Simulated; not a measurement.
# Ru2F4, PBE with spin-orbit coupling: a self-consistent calculation at fixed positions

Program: an electronic-structure code (development build), plane waves with its own PAW datasets. The cell is a known structure type with other elements put in, at an estimated volume. It was generated, and needn't be a real material.

## Input

Lengths are in Å, energies in eV and positions fractional. Keys for the starting density, mixing and convergence are left out.

```yaml
crystal:
  lattice:
    - [4.77930171, 0.0, 0.0]
    - [0.0, 4.77930171, 0.0]
    - [0.0, 0.0, 3.16893654]
  atoms:
    - { symbol: Ru, position: [0.0, 0.0, 0.0], spin: 2, spin_axis: [0.0, 0.0, 1.0] }
    - { symbol: Ru, position: [0.5, 0.5, 0.5], spin: 2, spin_axis: [0.0, 0.0, 1.0] }
    - { symbol: F, position: [0.302, 0.302, 0.0] }
    - { symbol: F, position: [0.198, 0.802, 0.5] }
    - { symbol: F, position: [0.698, 0.698, 0.0] }
    - { symbol: F, position: [0.802, 0.198, 0.5] }
kpoints:
  mp_grid: { grid: [4, 4, 6], shift: [0.5, 0.5, 0.5] }
magnetization:
  noncollinear: true
  spin_orbit: true
scf:
  occupations: { method: fermi_dirac }
hamiltonian:
  pseudopotentials: { kind: paw_fr }
  xc: pbe
basis:
  ecutwfc: 420
```

## Result

- Free energy: -14988.2928 eV per cell, -2498.0488 eV per atom (its zero depends on the PAW datasets)
- Energy extrapolated to zero smearing: -14988.2671 eV per cell
- Valence electrons: 60
- k-points at the start of the run: 9
- Spin: spinor wavefunctions, with every site's spin moment under 0.01 μB

Electrons near each atom are the smooth valence density's integral over a sphere (radii in Å: Ru 1.40, F 0.96). The spheres may overlap, only waves up to 11 Å⁻¹ are summed, and the values aren't ionic charges.

| Atom | Electrons |
|---|---|
| Ru 1 | 15.27 |
| Ru 2 | 15.27 |
| F 3 | 6.75 |
| F 4 | 6.75 |
| F 5 | 6.75 |
| F 6 | 6.75 |

Long-wave Fourier components of the smooth valence density, as its integral over the cell times exp(-iG·r), in electrons:

| h k l | d, Å | Re | Im |
|---|---|---|---|
| 1 1 0 | 3.380 | 23.4 | 0.00 |
| 1 -1 0 | 3.380 | 23.4 | 0.00 |
| 0 1 1 | 2.641 | 10.7 | 0.00 |
| 0 1 -1 | 2.641 | 10.7 | 0.00 |
| 1 0 1 | 2.641 | 10.7 | 0.00 |
| 1 0 -1 | 2.641 | 10.7 | 0.00 |
| 0 2 0 | 2.390 | 0.45 | 0.00 |
| 2 0 0 | 2.390 | 0.45 | 0.00 |
| 1 1 1 | 2.312 | -16.2 | 0.00 |
| 1 1 -1 | 2.312 | -16.2 | 0.00 |
| 1 -1 1 | 2.312 | 16.2 | 0.00 |
| 1 -1 -1 | 2.312 | 16.2 | 0.00 |
| 1 2 0 | 2.137 | 9.72 | 0.00 |
| 1 -2 0 | 2.137 | -9.72 | 0.00 |

This state isn't known to be the ground state.
